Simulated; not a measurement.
# Ir3ZnN, revPBE: a self-consistent calculation at fixed positions

Program: an electronic-structure code (development build), plane waves with its own PAW datasets. The cell is a known structure type with other elements put in, at an estimated volume. It was generated, and needn't be a real material.

## Input

Lengths are in Å, energies in eV and positions fractional. Keys for the starting density, mixing and convergence are left out.

```yaml
crystal:
  lattice:
    - [3.90600681, 0.0, 0.0]
    - [0.0, 3.90600681, 0.0]
    - [0.0, 0.0, 3.90600681]
  atoms:
    - { symbol: Ir, position: [0.0, 0.5, 0.5] }
    - { symbol: Ir, position: [0.5, 0.0, 0.5] }
    - { symbol: Ir, position: [0.5, 0.5, 0.0] }
    - { symbol: Zn, position: [0.0, 0.0, 0.0] }
    - { symbol: "N", position: [0.5, 0.5, 0.5] }
kpoints:
  mp_grid: { grid: [5, 5, 5], shift: [0.0, 0.0, 0.0] }
magnetization:
  spin_polarized: false
scf:
  occupations: { method: methfessel_paxton, width: 0.0134 }
  lower_state_search: "off"
hamiltonian:
  pseudopotentials: { kind: paw }
  xc: revpbe
basis:
  ecutwfc: 420
```

## Result

- Free energy: -39538.9537 eV per cell, -7907.7907 eV per atom (its zero depends on the PAW datasets)
- Energy extrapolated to zero smearing: -39538.9534 eV per cell
- Valence electrons: 68
- k-points at the start of the run: 10
- Spin: not polarised

Electrons near each atom are the smooth valence density's integral over a sphere (radii in Å: Ir 1.40, Zn 1.40, N 1.02). The spheres may overlap, only waves up to 11 Å⁻¹ are summed, and the values aren't ionic charges.

| Atom | Electrons |
|---|---|
| Ir 1 | 16.59 |
| Ir 2 | 16.59 |
| Ir 3 | 16.59 |
| Zn 4 | 11.57 |
| N 5 | 5.69 |

Long-wave Fourier components of the smooth valence density, as its integral over the cell times exp(-iG·r), in electrons:

| h k l | d, Å | Re | Im |
|---|---|---|---|
| 0 0 1 | 3.906 | -6.42 | 0.00 |
| 0 1 0 | 3.906 | -6.42 | 0.00 |
| 1 0 0 | 3.906 | -6.42 | 0.00 |
| 0 1 1 | 2.762 | 1.83 | 0.00 |
| 0 1 -1 | 2.762 | 1.83 | 0.00 |
| 1 0 1 | 2.762 | 1.83 | 0.00 |
| 1 0 -1 | 2.762 | 1.83 | 0.00 |
| 1 1 0 | 2.762 | 1.83 | 0.00 |
| 1 -1 0 | 2.762 | 1.83 | 0.00 |
| 1 1 1 | 2.255 | 25.5 | 0.00 |
| 1 1 -1 | 2.255 | 25.5 | 0.00 |
| 1 -1 1 | 2.255 | 25.5 | 0.00 |
| 1 -1 -1 | 2.255 | 25.5 | 0.00 |
| 0 0 2 | 1.953 | 24.6 | 0.00 |

This state isn't known to be the ground state.
